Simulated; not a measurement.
# Se4Cu6K2, r2SCAN +U: a self-consistent calculation at fixed positions

Program: an electronic-structure code (development build), plane waves with its own PAW datasets. The cell is a known structure type with other elements put in, then strained and with its atoms displaced. It was generated, and needn't be a real material.

## Input

Lengths are in Å, energies in eV and positions fractional. Keys for the starting density, mixing and convergence are left out.

```yaml
crystal:
  lattice:
    - [0.012771, 4.235316, -0.098008]
    - [7.715919, -2.093191, 0.09105]
    - [2.986108, 0.19306, -7.612191]
  atoms:
    - { symbol: Se, position: [0.531173, 0.057445, 0.710855] }
    - { symbol: Se, position: [0.434445, 0.974183, 0.237292] }
    - { symbol: Cu, position: [0.688824, 0.171404, 0.391352] }
    - { symbol: Cu, position: [0.43717, 0.848706, 0.574499] }
    - { symbol: Se, position: [0.82604, 0.550905, 0.708687] }
    - { symbol: Se, position: [0.192357, 0.373828, 0.355927] }
    - { symbol: K, position: [0.12062, 0.209444, 0.975798] }
    - { symbol: K, position: [0.825382, 0.716487, 0.031532] }
    - { symbol: Cu, position: [0.90851, 0.883088, 0.429961] }
    - { symbol: Cu, position: [0.14353, 0.151883, 0.597359] }
    - { symbol: Cu, position: [0.732481, 0.370691, 0.53218] }
    - { symbol: Cu, position: [0.301507, 0.646243, 0.436225] }
kpoints:
  mp_grid: { grid: [5, 3, 3], shift: [0.5, 0.0, 0.0] }
magnetization:
  spin_polarized: false
scf:
  occupations: { method: fermi_dirac }
  lower_state_search: "off"
hamiltonian:
  pseudopotentials: { kind: paw }
  xc: r2scan
  hubbard:
    projectors: all-electron-ortho-atomic
    sites: [{ species: Cu, l: d, u_eff: 6.59 }]
basis:
  ecutwfc: 500
```

## Result

- Free energy: -64785.6122 eV per cell, -5398.8010 eV per atom (its zero depends on the PAW datasets)
- Energy extrapolated to zero smearing: -64785.6120 eV per cell
- Valence electrons: 196
- k-points at the start of the run: 23
- Spin: not polarised

Electrons near each atom are the smooth valence density's integral over a sphere (radii in Å: Se 1.40, Cu 1.40, K 1.40). The spheres may overlap, only waves up to 11 Å⁻¹ are summed, and the values aren't ionic charges.

| Atom | Electrons |
|---|---|
| Se 1 | 15.56 |
| Se 2 | 15.20 |
| Cu 3 | 19.01 |
| Cu 4 | 18.93 |
| Se 5 | 15.03 |
| Se 6 | 15.49 |
| K 7 | 7.87 |
| K 8 | 7.82 |
| Cu 9 | 18.62 |
| Cu 10 | 19.27 |
| Cu 11 | 19.02 |
| Cu 12 | 18.62 |

Eigenvalues of the Hubbard occupation matrices (for one spin):

- Cu 3 3d: 0.98 0.98 0.99 0.99 1.00
- Cu 4 3d: 0.97 0.99 0.99 0.99 1.00
- Cu 9 3d: 0.98 0.99 0.99 0.99 1.00
- Cu 10 3d: 0.97 0.98 0.99 0.99 0.99
- Cu 11 3d: 0.98 0.99 0.99 0.99 0.99
- Cu 12 3d: 0.98 0.99 0.99 1.00 1.00

Long-wave Fourier components of the smooth valence density, as its integral over the cell times exp(-iG·r), in electrons:

| h k l | d, Å | Re | Im |
|---|---|---|---|
| 0 0 1 | 7.622 | -95.8 | -2.00 |
| 0 1 0 | 7.204 | 23.8 | -11.3 |
| 0 1 1 | 6.543 | -3.74 | 2.13 |
| 0 1 -1 | 4.490 | -8.10 | 10.1 |
| 1 -1 0 | 4.073 | -28.9 | 2.79 |
| 1 0 0 | 4.048 | -10.9 | 3.70 |
| 0 1 2 | 4.020 | -5.99 | -5.70 |
| 0 2 1 | 3.833 | 24.7 | -7.05 |
| 1 0 1 | 3.814 | -2.78 | -0.29 |
| 0 0 2 | 3.811 | 28.1 | 2.82 |
| 1 -1 -1 | 3.679 | 2.46 | -13.3 |
| 0 2 0 | 3.602 | -2.47 | -1.36 |
| 1 -1 1 | 3.511 | 44.6 | -9.54 |
| 1 0 -1 | 3.376 | 18.9 | -1.15 |

This state isn't known to be the ground state.
